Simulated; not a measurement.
# OCH4, a composed functional: a self-consistent calculation at fixed positions

Program: an electronic-structure code (development build), plane waves with its own PAW datasets. The system is an isolated atom, molecule or cluster in a periodic box.

## Input

Lengths are in Å, energies in eV and positions fractional. Keys for the starting density, mixing and convergence are left out.

```yaml
crystal:
  lattice:
    - [11.751518, 0.0, 0.0]
    - [0.0, 12.044408, 0.0]
    - [0.0, 0.0, 11.962614]
  atoms:
    - { symbol: O, position: [0.581581858, 0.564212913, 0.508359428] }
    - { symbol: C, position: [0.502089795, 0.475402979, 0.486426342] }
    - { symbol: H, position: [0.568265974, 0.591756739, 0.588965415] }
    - { symbol: H, position: [0.418418142, 0.503732706, 0.515241755] }
    - { symbol: H, position: [0.501225856, 0.441612344, 0.411034585] }
    - { symbol: H, position: [0.522873485, 0.408243261, 0.552334122] }
kpoints:
  mp_grid: { grid: [1, 1, 1], shift: [0.0, 0.0, 0.0] }
magnetization:
  spin_polarized: false
scf:
  occupations: { method: fermi_dirac }
  lower_state_search: "off"
hamiltonian:
  pseudopotentials: { kind: paw }
  xc: { exchange: b88, correlation: pbe }
basis:
  ecutwfc: 420
```

## Result

- Free energy: -883.7180 eV per cell, -147.2863 eV per atom (its zero depends on the PAW datasets)
- Energy extrapolated to zero smearing: -883.7180 eV per cell
- Valence electrons: 14
- k-points at the start of the run: 1
- Spin: not polarised

Electrons near each atom are the smooth valence density's integral over a sphere (radii in Å: O 0.95, C 1.06, H 0.66). The spheres may overlap, only waves up to 11 Å⁻¹ are summed, and the values aren't ionic charges.

| Atom | Electrons |
|---|---|
| O 1 | 5.88 |
| C 2 | 4.74 |
| H 3 | 0.91 |
| H 4 | 0.89 |
| H 5 | 1.01 |
| H 6 | 0.82 |

Long-wave Fourier components of the smooth valence density, as its integral over the cell times exp(-iG·r), in electrons:

| h k l | d, Å | Re | Im |
|---|---|---|---|
| 0 1 0 | 12.044 | -12.7 | 1.44 |
| 0 0 1 | 11.963 | -13.3 | 0.28 |
| 1 0 0 | 11.752 | -12.6 | 3.10 |
| 0 1 1 | 8.488 | 11.8 | -1.61 |
| 0 1 -1 | 8.488 | 12.5 | -1.24 |
| 1 1 0 | 8.411 | 10.2 | -3.77 |
| 1 -1 0 | 8.411 | 12.7 | -1.65 |
| 1 0 1 | 8.383 | 11.6 | -3.17 |
| 1 0 -1 | 8.383 | 12.2 | -2.79 |
| 1 1 1 | 6.881 | -9.10 | 3.67 |
| 1 1 -1 | 6.881 | -10.2 | 3.68 |
| 1 -1 1 | 6.881 | -12.1 | 1.76 |
| 1 -1 -1 | 6.881 | -12.0 | 1.32 |
| 0 2 0 | 6.022 | 9.42 | -2.42 |

This state isn't known to be the ground state.
